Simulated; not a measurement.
# TlHgN3O6, PBE: a self-consistent calculation at fixed positions

Program: an electronic-structure code (development build), plane waves with its own PAW datasets. The cell is strained, with displaced atoms. It was generated, and needn't be a real material.

## Input

Lengths are in Å, energies in eV and positions fractional. Keys for the starting density, mixing and convergence are left out.

```yaml
crystal:
  lattice:
    - [5.276337, -0.051244, 0.143335]
    - [-0.051244, 5.391515, 0.042425]
    - [0.143335, 0.042425, 5.838483]
  atoms:
    - { symbol: Tl, position: [0.002062, 0.004602, 0.003446] }
    - { symbol: Hg, position: [0.500589, 0.503702, 0.506367] }
    - { symbol: "N", position: [0.999659, 0.498467, 0.500845] }
    - { symbol: "N", position: [0.494794, 0.993773, 0.491962] }
    - { symbol: "N", position: [0.499447, 0.488156, 0.001467] }
    - { symbol: O, position: [0.99373, 0.244288, 0.496985] }
    - { symbol: O, position: [0.996914, 0.759641, 0.501665] }
    - { symbol: O, position: [0.498536, 0.998383, 0.233618] }
    - { symbol: O, position: [0.495916, 0.005336, 0.769108] }
    - { symbol: O, position: [0.233429, 0.499067, 0.99256] }
    - { symbol: O, position: [0.765653, 0.495339, 0.002319] }
kpoints:
  mp_grid: { grid: [4, 4, 3], shift: [0.0, 0.5, 0.0] }
magnetization:
  spin_polarized: false
scf:
  occupations: { method: fermi_dirac }
  lower_state_search: "off"
hamiltonian:
  pseudopotentials: { kind: paw }
  xc: pbe
basis:
  ecutwfc: 420
```

## Result

- Free energy: -29788.2985 eV per cell, -2708.0271 eV per atom (its zero depends on the PAW datasets)
- Energy extrapolated to zero smearing: -29788.0681 eV per cell
- Valence electrons: 84
- k-points at the start of the run: 24
- Spin: not polarised

Electrons near each atom are the smooth valence density's integral over a sphere (radii in Å: Tl 1.40, Hg 1.40, N 1.02, O 0.95). The spheres may overlap, only waves up to 11 Å⁻¹ are summed, and the values aren't ionic charges.

| Atom | Electrons |
|---|---|
| Tl 1 | 11.08 |
| Hg 2 | 18.45 |
| N 3 | 5.11 |
| N 4 | 4.56 |
| N 5 | 5.00 |
| O 6 | 5.57 |
| O 7 | 5.51 |
| O 8 | 5.43 |
| O 9 | 5.35 |
| O 10 | 5.52 |
| O 11 | 5.52 |

Long-wave Fourier components of the smooth valence density, as its integral over the cell times exp(-iG·r), in electrons:

| h k l | d, Å | Re | Im |
|---|---|---|---|
| 0 0 1 | 5.832 | -9.86 | 0.38 |
| 0 1 0 | 5.390 | -10.2 | -0.41 |
| 1 0 0 | 5.271 | -9.99 | -0.10 |
| 1 0 1 | 4.015 | 10.6 | -0.94 |
| 0 1 1 | 3.990 | 10.9 | -2.32 |
| 0 1 -1 | 3.927 | 10.7 | -0.12 |
| 1 0 -1 | 3.813 | 9.44 | 0.21 |
| 1 -1 0 | 3.806 | 8.97 | -0.06 |
| 1 1 0 | 3.732 | 9.23 | -0.78 |
| 1 -1 1 | 3.227 | 1.71 | -0.06 |
| 1 1 1 | 3.214 | 1.07 | 0.99 |
| 1 -1 -1 | 3.150 | 1.39 | -0.93 |
| 1 1 -1 | 3.077 | 1.96 | 0.16 |
| 0 0 2 | 2.916 | 36.3 | -0.61 |

This state isn't known to be the ground state.
